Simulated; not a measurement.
# Tl6S8, a composed functional: a self-consistent calculation at fixed positions

Program: an electronic-structure code (development build), plane waves with its own PAW datasets. The cell is a known structure type with other elements put in, at an estimated volume. It was generated, and needn't be a real material.

## Input

Lengths are in Å, energies in eV and positions fractional. Keys for the starting density, mixing and convergence are left out.

```yaml
crystal:
  lattice:
    - [0.0, 5.483656, 5.483656]
    - [5.483656, 0.0, 5.483656]
    - [5.483656, 5.483656, 0.0]
  atoms:
    - { symbol: Tl, position: [0.0, 0.0, 0.0] }
    - { symbol: Tl, position: [0.25, 0.25, 0.25] }
    - { symbol: Tl, position: [0.625, 0.625, 0.625] }
    - { symbol: Tl, position: [0.125, 0.625, 0.625] }
    - { symbol: Tl, position: [0.625, 0.625, 0.125] }
    - { symbol: Tl, position: [0.625, 0.125, 0.625] }
    - { symbol: S, position: [0.386, 0.386, 0.386] }
    - { symbol: S, position: [0.408, 0.864, 0.864] }
    - { symbol: S, position: [0.386, 0.386, 0.842] }
    - { symbol: S, position: [0.864, 0.408, 0.864] }
    - { symbol: S, position: [0.842, 0.386, 0.386] }
    - { symbol: S, position: [0.864, 0.864, 0.864] }
    - { symbol: S, position: [0.386, 0.842, 0.386] }
    - { symbol: S, position: [0.864, 0.864, 0.408] }
kpoints:
  mp_grid: { grid: [3, 3, 3], shift: [0.0, 0.0, 0.0] }
magnetization:
  spin_polarized: false
scf:
  occupations: { method: fermi_dirac, width: 0.0442 }
  lower_state_search: "off"
hamiltonian:
  pseudopotentials: { kind: paw }
  xc: { exchange: slater, correlation: pbe }
basis:
  ecutwfc: 420
```

## Result

- Free energy: -73129.4178 eV per cell, -5223.5298 eV per atom (its zero depends on the PAW datasets)
- Energy extrapolated to zero smearing: -73129.3968 eV per cell
- Valence electrons: 126
- k-points at the start of the run: 4
- Spin: not polarised

Electrons near each atom are the smooth valence density's integral over a sphere (radii in Å: Tl 1.40, S 1.32). The spheres may overlap, only waves up to 11 Å⁻¹ are summed, and the values aren't ionic charges.

| Atom | Electrons |
|---|---|
| Tl 1 | 11.34 |
| Tl 2 | 11.34 |
| Tl 3 | 11.37 |
| Tl 4 | 11.37 |
| Tl 5 | 11.37 |
| Tl 6 | 11.37 |
| S 7 | 5.25 |
| S 8 | 5.25 |
| S 9 | 5.25 |
| S 10 | 5.25 |
| S 11 | 5.25 |
| S 12 | 5.25 |
| S 13 | 5.25 |
| S 14 | 5.25 |

Long-wave Fourier components of the smooth valence density, as its integral over the cell times exp(-iG·r), in electrons:

| h k l | d, Å | Re | Im |
|---|---|---|---|
| 0 0 1 | 6.332 | -7.45 | 7.45 |
| 0 1 0 | 6.332 | -7.45 | 7.45 |
| 1 0 0 | 6.332 | -7.45 | 7.45 |
| 1 1 1 | 6.332 | -7.45 | -7.45 |
| 0 1 -1 | 3.877 | 17.7 | 0.00 |
| 1 0 -1 | 3.877 | 17.7 | 0.00 |
| 1 1 2 | 3.877 | 17.7 | 0.00 |
| 1 2 1 | 3.877 | 17.7 | 0.00 |
| 1 -1 0 | 3.877 | 17.7 | 0.00 |
| 2 1 1 | 3.877 | 17.7 | 0.00 |
| 1 1 -1 | 3.307 | 17.6 | -17.6 |
| 1 2 0 | 3.307 | 17.6 | 17.6 |
| 2 1 0 | 3.307 | 17.6 | 17.6 |
| 2 2 1 | 3.307 | 17.6 | -17.6 |

This state isn't known to be the ground state.
